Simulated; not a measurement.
# Pt2YSi2, a composed functional: a self-consistent calculation at fixed positions

Program: an electronic-structure code (development build), plane waves with its own PAW datasets. The cell is a known structure type with other elements put in, then strained and with its atoms displaced. It was generated, and needn't be a real material.

## Input

Lengths are in Å, energies in eV and positions fractional. Keys for the starting density, mixing and convergence are left out.

```yaml
crystal:
  lattice:
    - [-0.015872, 4.081796, 0.014718]
    - [4.272901, -0.015872, 0.018581]
    - [2.106564, 2.015575, -4.947431]
  atoms:
    - { symbol: Pt, position: [0.759094, 0.231545, 0.531253] }
    - { symbol: Pt, position: [0.313812, 0.73358, 0.502385] }
    - { symbol: "Y", position: [0.973166, 0.017457, 0.01996] }
    - { symbol: Si, position: [0.346015, 0.412506, 0.260795] }
    - { symbol: Si, position: [0.605513, 0.62584, 0.76231] }
kpoints:
  mp_grid: { grid: [3, 3, 2], shift: [0, 0, 0] }
magnetization:
  spin_polarized: false
scf:
  occupations: { method: fermi_dirac }
hamiltonian:
  pseudopotentials: { kind: paw }
  xc:
    exchange: pbe
    correlation: pbe
    exx: { coeff: 0.494, omega: 0.3 }
basis:
  ecutwfc: 420
```

## Result

The hybrid ran on the mesh above. Its free energy and density were then corrected to a 5×5×4 mesh, by adding the change that a PBE run showed between the two meshes.

- Free energy: -30187.0571 eV per cell, -6037.4114 eV per atom (its zero depends on the PAW datasets)
- Valence electrons: 55
- k-points at the start of the run: 10
- Spin: not polarised

Electrons near each atom are the smooth valence density's integral over a sphere (radii in Å: Pt 1.40, Y 1.40, Si 1.40). The spheres may overlap, only waves up to 11 Å⁻¹ are summed, and the values aren't ionic charges.

| Atom | Electrons |
|---|---|
| Pt 1 | 17.38 |
| Pt 2 | 17.48 |
| Y 3 | 8.74 |
| Si 4 | 3.89 |
| Si 5 | 4.06 |

Long-wave Fourier components of the smooth valence density, as its integral over the cell times exp(-iG·r), in electrons:

| h k l | d, Å | Re | Im |
|---|---|---|---|
| 0 0 1 | 4.964 | -21.5 | 2.12 |
| 0 1 0 | 3.937 | 3.93 | -0.37 |
| 0 1 1 | 3.912 | 6.49 | -1.11 |
| 1 0 0 | 3.785 | -0.35 | 1.77 |
| 1 0 1 | 3.766 | 5.92 | -0.62 |
| 1 -1 0 | 2.963 | -13.3 | 9.18 |
| 1 1 1 | 2.940 | -13.9 | 4.42 |
| 0 1 -1 | 2.627 | 3.34 | -0.40 |
| 0 1 2 | 2.605 | 1.68 | -1.45 |
| 1 0 -1 | 2.580 | 9.65 | 0.86 |
| 1 0 2 | 2.562 | 5.09 | -0.39 |
| 1 -1 1 | 2.545 | 20.7 | -7.26 |
| 1 -1 -1 | 2.543 | 20.8 | -2.61 |
| 1 1 0 | 2.542 | 22.1 | -1.94 |

This state isn't known to be the ground state.
